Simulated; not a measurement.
# HoS2Na, r2SCAN +U: a self-consistent calculation at fixed positions

Program: an electronic-structure code (development build), plane waves with its own PAW datasets. The cell is strained, with displaced atoms. It was generated, and needn't be a real material.

## Input

Lengths are in Å, energies in eV and positions fractional. Keys for the starting density, mixing and convergence are left out.

```yaml
crystal:
  lattice:
    - [1.957782, 3.383003, 0.005374]
    - [-1.957773, 3.382998, 0.001045]
    - [0.007235, -2.249134, 6.543137]
  atoms:
    - { symbol: Ho, position: [0.013069, 0.974588, 0.960082] }
    - { symbol: S, position: [0.326494, 0.210737, 0.801135] }
    - { symbol: S, position: [0.743961, 0.664411, 0.245217] }
    - { symbol: Na, position: [0.519516, 0.456416, 0.488381] }
kpoints:
  mp_grid: { grid: [5, 5, 3], shift: [0.0, 0.0, 0.5] }
magnetization:
  spin_polarized: true
scf:
  occupations: { method: cold, width: 0.0217 }
hamiltonian:
  pseudopotentials: { kind: paw }
  xc: r2scan
  hubbard:
    projectors: all-electron-ortho-atomic
    sites: [{ species: Ho, l: f, u: 6.98, j: 0.76 }]
basis:
  ecutwfc: 500
```

## Result

- Free energy: -14640.3798 eV per cell, -3660.0950 eV per atom (its zero depends on the PAW datasets)
- Energy extrapolated to zero smearing: -14640.3798 eV per cell
- Valence electrons: 42
- k-points at the start of the run: 38
- Spin: collinear
- Total spin moment of the cell: about 4.0 μB

Electrons near each atom are the smooth valence density's integral over a sphere (radii in Å: Ho 1.40, S 1.32, Na 1.40). The spheres may overlap, only waves up to 11 Å⁻¹ are summed, and the values aren't ionic charges. The spin moments are the program's own, from other spheres that don't overlap.

| Atom | Electrons | Spin moment, μB |
|---|---|---|
| Ho 1 | 18.92 | 3.99 |
| S 2 | 5.67 | -0.02 |
| S 3 | 5.37 | -0.02 |
| Na 4 | 8.31 | 0.00 |

Eigenvalues of the Hubbard occupation matrices (spin up; spin down):

- Ho 1 4f: 1.00 1.00 1.00 1.00 1.00 1.00 1.00; 0.00 0.00 0.01 0.01 1.00 1.00 1.00

Long-wave Fourier components of the smooth valence density, as the integral over the cell of the density times exp(-iG·r), in electrons:

| h k l | d, Å | Re | Im |
|---|---|---|---|
| 0 0 1 | 6.545 | 11.6 | 3.58 |
| 1 0 0 | 3.341 | 5.75 | 0.02 |
| 0 1 0 | 3.339 | 6.61 | 0.00 |
| 1 1 -1 | 3.333 | 8.56 | -2.53 |
| 0 0 2 | 3.273 | 13.7 | 9.56 |
| 0 1 -1 | 3.204 | 15.4 | -3.05 |
| 1 0 -1 | 3.201 | 13.9 | -5.43 |
| 1 1 0 | 3.200 | 15.2 | 1.16 |
| 1 0 1 | 2.793 | 22.9 | 0.26 |
| 0 1 1 | 2.788 | 22.1 | 8.37 |
| 1 1 -2 | 2.783 | 22.2 | -3.10 |
| 0 1 -2 | 2.567 | 4.38 | -5.32 |
| 1 1 1 | 2.566 | 3.04 | 2.36 |
| 1 0 -2 | 2.562 | 3.52 | -4.90 |

This state isn't known to be the ground state. An open f shell has many self-consistent states, and a run often ends in a higher one.
